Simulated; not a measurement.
# In4Zr2, PBE with spin-orbit coupling: a self-consistent calculation at fixed positions

Program: an electronic-structure code (development build), plane waves with its own PAW datasets. The cell is a known structure type with other elements put in, then strained and with its atoms displaced. It was generated, and needn't be a real material.

## Input

Lengths are in Å, energies in eV and positions fractional. Keys for the starting density, mixing and convergence are left out.

```yaml
crystal:
  lattice:
    - [0.004475, 4.405849, 4.427619]
    - [4.428904, 2.1e-05, 4.432073]
    - [4.442399, 4.423798, -0.013474]
  atoms:
    - { symbol: In, position: [0.603117, 0.639201, 0.63864] }
    - { symbol: In, position: [0.133115, 0.603974, 0.621034] }
    - { symbol: In, position: [0.632963, 0.634427, 0.113503] }
    - { symbol: In, position: [0.597553, 0.174684, 0.627922] }
    - { symbol: Zr, position: [0.003432, 0.997273, 0.009603] }
    - { symbol: Zr, position: [0.243747, 0.213973, 0.273946] }
kpoints:
  mp_grid: { grid: [4, 4, 4], shift: [0.0, 0.0, 0.5] }
magnetization:
  noncollinear: true
  spin_orbit: true
scf:
  occupations: { method: cold, width: 0.0624 }
hamiltonian:
  pseudopotentials: { kind: paw_fr }
  xc: pbe
basis:
  ecutwfc: 420
```

## Result

- Free energy: -30766.8561 eV per cell, -5127.8093 eV per atom (its zero depends on the PAW datasets)
- Energy extrapolated to zero smearing: -30766.8568 eV per cell
- Valence electrons: 76
- k-points at the start of the run: 32
- Spin: spinor wavefunctions, with every site's spin moment under 0.01 μB

Electrons near each atom are the smooth valence density's integral over a sphere (radii in Å: In 1.40, Zr 1.40). The spheres may overlap, only waves up to 11 Å⁻¹ are summed, and the values aren't ionic charges.

| Atom | Electrons |
|---|---|
| In 1 | 11.39 |
| In 2 | 11.41 |
| In 3 | 11.38 |
| In 4 | 11.41 |
| Zr 5 | 9.66 |
| Zr 6 | 9.67 |

Long-wave Fourier components of the smooth valence density, as its integral over the cell times exp(-iG·r), in electrons:

| h k l | d, Å | Re | Im |
|---|---|---|---|
| 0 0 1 | 5.131 | -6.05 | 6.46 |
| 1 1 1 | 5.110 | -7.12 | -5.94 |
| 0 1 0 | 5.110 | -6.14 | 4.29 |
| 1 0 0 | 5.103 | -7.56 | 3.13 |
| 1 1 0 | 4.436 | 0.27 | -2.30 |
| 0 1 1 | 4.433 | 2.90 | -1.27 |
| 1 0 1 | 4.415 | 2.07 | 0.37 |
| 1 0 -1 | 3.139 | 11.8 | 6.17 |
| 0 1 -1 | 3.136 | 12.0 | 6.86 |
| 1 1 2 | 3.135 | 11.9 | -0.64 |
| 1 2 1 | 3.133 | 12.4 | 7.41 |
| 2 1 1 | 3.123 | 11.9 | -1.38 |
| 1 -1 0 | 3.122 | 12.8 | -1.78 |
| 1 1 -1 | 2.679 | 14.7 | -15.7 |

This state isn't known to be the ground state.
